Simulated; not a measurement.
# In2Hg4Pr4, PBE: a self-consistent calculation at fixed positions

Program: an electronic-structure code (development build), plane waves with its own PAW datasets. The cell is a known structure type with other elements put in, then strained and with its atoms displaced. It was generated, and needn't be a real material.

## Input

Lengths are in Å, energies in eV and positions fractional. Keys for the starting density, mixing and convergence are left out.

```yaml
crystal:
  lattice:
    - [7.774729, -0.013294, 0.074126]
    - [-0.013294, 7.743732, 0.060761]
    - [0.04278, 0.035066, 4.432123]
  atoms:
    - { symbol: In, position: [0.972259, 0.997342, 0.997327] }
    - { symbol: In, position: [0.491076, 0.508199, 0.041214] }
    - { symbol: Hg, position: [0.409266, 0.884308, 0.942915] }
    - { symbol: Hg, position: [0.107642, 0.412839, 0.986168] }
    - { symbol: Hg, position: [0.633307, 0.136712, 0.929021] }
    - { symbol: Hg, position: [0.874862, 0.64011, 0.978263] }
    - { symbol: Pr, position: [0.186244, 0.682305, 0.592525] }
    - { symbol: Pr, position: [0.292185, 0.185943, 0.483728] }
    - { symbol: Pr, position: [0.817641, 0.328105, 0.51814] }
    - { symbol: Pr, position: [0.674749, 0.787163, 0.514279] }
kpoints:
  mp_grid: { grid: [3, 3, 4], shift: [0.5, 0.0, 0.5] }
magnetization:
  spin_polarized: false
scf:
  occupations: { method: fermi_dirac }
  lower_state_search: "off"
hamiltonian:
  pseudopotentials: { kind: paw }
  xc: pbe
basis:
  ecutwfc: 420
```

## Result

- Free energy: -94187.1902 eV per cell, -9418.7190 eV per atom (its zero depends on the PAW datasets)
- Energy extrapolated to zero smearing: -94186.2617 eV per cell
- Valence electrons: 158
- k-points at the start of the run: 18
- Spin: not polarised

Electrons near each atom are the smooth valence density's integral over a sphere (radii in Å: In 1.40, Hg 1.40, Pr 1.40). The spheres may overlap, only waves up to 11 Å⁻¹ are summed, and the values aren't ionic charges.

| Atom | Electrons |
|---|---|
| In 1 | 11.45 |
| In 2 | 11.46 |
| Hg 3 | 18.84 |
| Hg 4 | 18.89 |
| Hg 5 | 18.82 |
| Hg 6 | 18.92 |
| Pr 7 | 10.50 |
| Pr 8 | 10.36 |
| Pr 9 | 10.46 |
| Pr 10 | 10.48 |

Long-wave Fourier components of the smooth valence density, as its integral over the cell times exp(-iG·r), in electrons:

| h k l | d, Å | Re | Im |
|---|---|---|---|
| 1 0 0 | 7.774 | 0.34 | 5.74 |
| 0 1 0 | 7.743 | -4.60 | 4.65 |
| 1 -1 0 | 5.496 | -21.3 | 4.16 |
| 1 1 0 | 5.476 | -21.7 | 2.21 |
| 0 0 1 | 4.431 | 47.8 | 19.3 |
| 2 0 0 | 3.887 | 4.51 | 1.14 |
| 1 0 1 | 3.882 | 0.26 | 2.32 |
| 0 1 1 | 3.872 | -4.88 | 9.74 |
| 0 2 0 | 3.872 | 0.78 | -3.39 |
| 0 1 -1 | 3.820 | 2.69 | -2.14 |
| 1 0 -1 | 3.818 | 2.30 | 6.06 |
| 1 1 1 | 3.487 | -11.3 | 5.65 |
| 2 -1 0 | 3.479 | 20.9 | -0.30 |
| 1 -2 0 | 3.471 | -14.3 | -6.44 |

This state isn't known to be the ground state.
